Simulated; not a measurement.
# CrNLi, HSE06: a self-consistent calculation at fixed positions

Program: an electronic-structure code (development build), plane waves with its own PAW datasets. The cell is a known structure type with other elements put in, at an estimated volume. It was generated, and needn't be a real material.

## Input

Lengths are in Å, energies in eV and positions fractional. Keys for the starting density, mixing and convergence are left out.

```yaml
crystal:
  lattice:
    - [1.90775873, 3.30433265, 0.0]
    - [-1.90775873, 3.30433265, 0.0]
    - [0.0, 0.0, 3.59418192]
  atoms:
    - { symbol: Cr, position: [0.6667, 0.6666, 0.0], spin: 3.0 }
    - { symbol: "N", position: [0.6667, 0.6666, 0.5], spin: 0.0 }
    - { symbol: Li, position: [0.0, 0.0, 0.5], spin: 0.0 }
kpoints:
  mp_grid: { grid: [3, 3, 3], shift: [0, 0, 0] }
magnetization:
  spin_polarized: true
scf:
  occupations: { method: fermi_dirac }
hamiltonian:
  pseudopotentials: { kind: paw }
  xc: hse06
basis:
  ecutwfc: 420
```

## Result

The hybrid ran on the mesh above. Its free energy and density were then corrected to a 5×5×5 mesh, by adding the change that a PBE run showed between the two meshes.

- Free energy: -3965.4236 eV per cell, -1321.8079 eV per atom (its zero depends on the PAW datasets)
- Valence electrons: 22
- k-points at the start of the run: 8
- Spin: collinear
- Total spin moment of the cell: about 3.0 μB

Electrons near each atom are the smooth valence density's integral over a sphere (radii in Å: Cr 1.40, N 1.02, Li 1.40). The spheres may overlap, only waves up to 11 Å⁻¹ are summed, and the values aren't ionic charges. The spin moments are the program's own, from other spheres that don't overlap.

| Atom | Electrons | Spin moment, μB |
|---|---|---|
| Cr 1 | 13.93 | 2.36 |
| N 2 | 5.00 | -0.32 |
| Li 3 | 2.94 | 0.00 |

Long-wave Fourier components of the smooth valence density, as its integral over the cell times exp(-iG·r), in electrons:

| h k l | d, Å | Re | Im |
|---|---|---|---|
| 0 0 1 | 3.594 | 4.28 | 0.00 |
| 0 1 0 | 3.304 | -4.86 | 11.8 |
| 1 0 0 | 3.304 | -4.86 | 11.8 |
| 1 1 0 | 3.304 | -4.86 | -11.8 |
| 0 1 1 | 2.433 | -4.26 | 4.52 |
| 0 1 -1 | 2.433 | -4.26 | 4.52 |
| 1 0 1 | 2.433 | -4.26 | 4.52 |
| 1 0 -1 | 2.433 | -4.26 | 4.52 |
| 1 1 1 | 2.433 | -4.26 | -4.52 |
| 1 1 -1 | 2.433 | -4.26 | -4.52 |
| 1 2 0 | 1.908 | 9.70 | 0.01 |
| 1 -1 0 | 1.908 | 9.70 | -0.01 |
| 2 1 0 | 1.908 | 9.70 | 0.00 |
| 0 0 2 | 1.797 | 8.78 | 0.00 |

This state isn't known to be the ground state. A hybrid can settle in a wrong state on a partly filled d or f shell, so these values are doubtful.
